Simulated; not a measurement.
# Ru8Lu8, PBE: a self-consistent calculation at fixed positions

Program: an electronic-structure code (development build), plane waves with its own PAW datasets. The cell is disordered. It was generated, and needn't be a real material.

## Input

Lengths are in Å, energies in eV and positions fractional. Keys for the starting density, mixing and convergence are left out.

```yaml
crystal:
  lattice:
    - [5.91353, -0.035517, -0.344698]
    - [0.761728, 8.716018, -1.239685]
    - [-0.769644, 0.328583, 5.872828]
  atoms:
    - { symbol: Ru, position: [0.135988, 0.759154, 0.533682] }
    - { symbol: Ru, position: [0.279416, 0.359525, 0.005415] }
    - { symbol: Ru, position: [0.808479, 0.7145, 0.759109] }
    - { symbol: Ru, position: [0.643866, 0.703723, 0.349673] }
    - { symbol: Ru, position: [0.722959, 0.882902, 0.087328] }
    - { symbol: Ru, position: [0.337671, 0.949205, 0.315663] }
    - { symbol: Ru, position: [0.417957, 0.431924, 0.405526] }
    - { symbol: Ru, position: [0.516831, 0.132488, 0.131821] }
    - { symbol: Lu, position: [0.32425, 0.735056, 0.971677] }
    - { symbol: Lu, position: [4.9e-05, 0.579199, 0.160164] }
    - { symbol: Lu, position: [0.342531, 0.142112, 0.682952] }
    - { symbol: Lu, position: [0.910302, 0.255373, 0.116033] }
    - { symbol: Lu, position: [0.990973, 0.9827, 0.822224] }
    - { symbol: Lu, position: [0.757652, 0.219861, 0.542926] }
    - { symbol: Lu, position: [0.609879, 0.472005, 0.842718] }
    - { symbol: Lu, position: [0.05406, 0.469614, 0.616] }
kpoints:
  mp_grid: { grid: [3, 2, 3], shift: [0.0, 0.5, 0.0] }
magnetization:
  spin_polarized: false
scf:
  occupations: { method: fermi_dirac }
  lower_state_search: "off"
hamiltonian:
  pseudopotentials: { kind: paw }
  xc: pbe
basis:
  ecutwfc: 420
```

## Result

- Free energy: -164879.5567 eV per cell, -10304.9723 eV per atom (its zero depends on the PAW datasets)
- Energy extrapolated to zero smearing: -164879.2689 eV per cell
- Valence electrons: 328
- k-points at the start of the run: 9
- Spin: not polarised

Electrons near each atom are the smooth valence density's integral over a sphere (radii in Å: Ru 1.40, Lu 1.40). The spheres may overlap, only waves up to 11 Å⁻¹ are summed, and the values aren't ionic charges.

| Atom | Electrons |
|---|---|
| Ru 1 | 15.24 |
| Ru 2 | 15.65 |
| Ru 3 | 15.54 |
| Ru 4 | 15.26 |
| Ru 5 | 15.35 |
| Ru 6 | 15.19 |
| Ru 7 | 15.29 |
| Ru 8 | 15.50 |
| Lu 9 | 23.32 |
| Lu 10 | 23.45 |
| Lu 11 | 23.21 |
| Lu 12 | 23.22 |
| Lu 13 | 23.27 |
| Lu 14 | 23.32 |
| Lu 15 | 23.40 |
| Lu 16 | 23.37 |

Long-wave Fourier components of the smooth valence density, as the integral over the cell of the density times exp(-iG·r), in electrons:

| h k l | d, Å | Re | Im |
|---|---|---|---|
| 0 1 0 | 8.774 | -22.1 | -6.65 |
| 0 0 1 | 5.808 | 22.3 | 17.0 |
| 1 0 0 | 5.804 | 13.3 | -0.19 |
| 0 1 -1 | 5.033 | -3.86 | 12.7 |
| 1 1 0 | 5.009 | -1.90 | 7.17 |
| 1 -1 0 | 4.688 | -20.6 | -13.2 |
| 0 1 1 | 4.673 | 11.0 | 14.5 |
| 1 0 -1 | 4.535 | -5.21 | -9.72 |
| 0 2 0 | 4.387 | -12.8 | -9.71 |
| 1 1 -1 | 4.240 | 10.1 | -28.2 |
| 1 -1 -1 | 3.846 | -12.3 | -19.1 |
| 1 0 1 | 3.778 | 5.67 | 13.4 |
| 0 2 -1 | 3.645 | -0.63 | -9.74 |
| 1 2 0 | 3.627 | 17.4 | -16.3 |

This state isn't known to be the ground state.
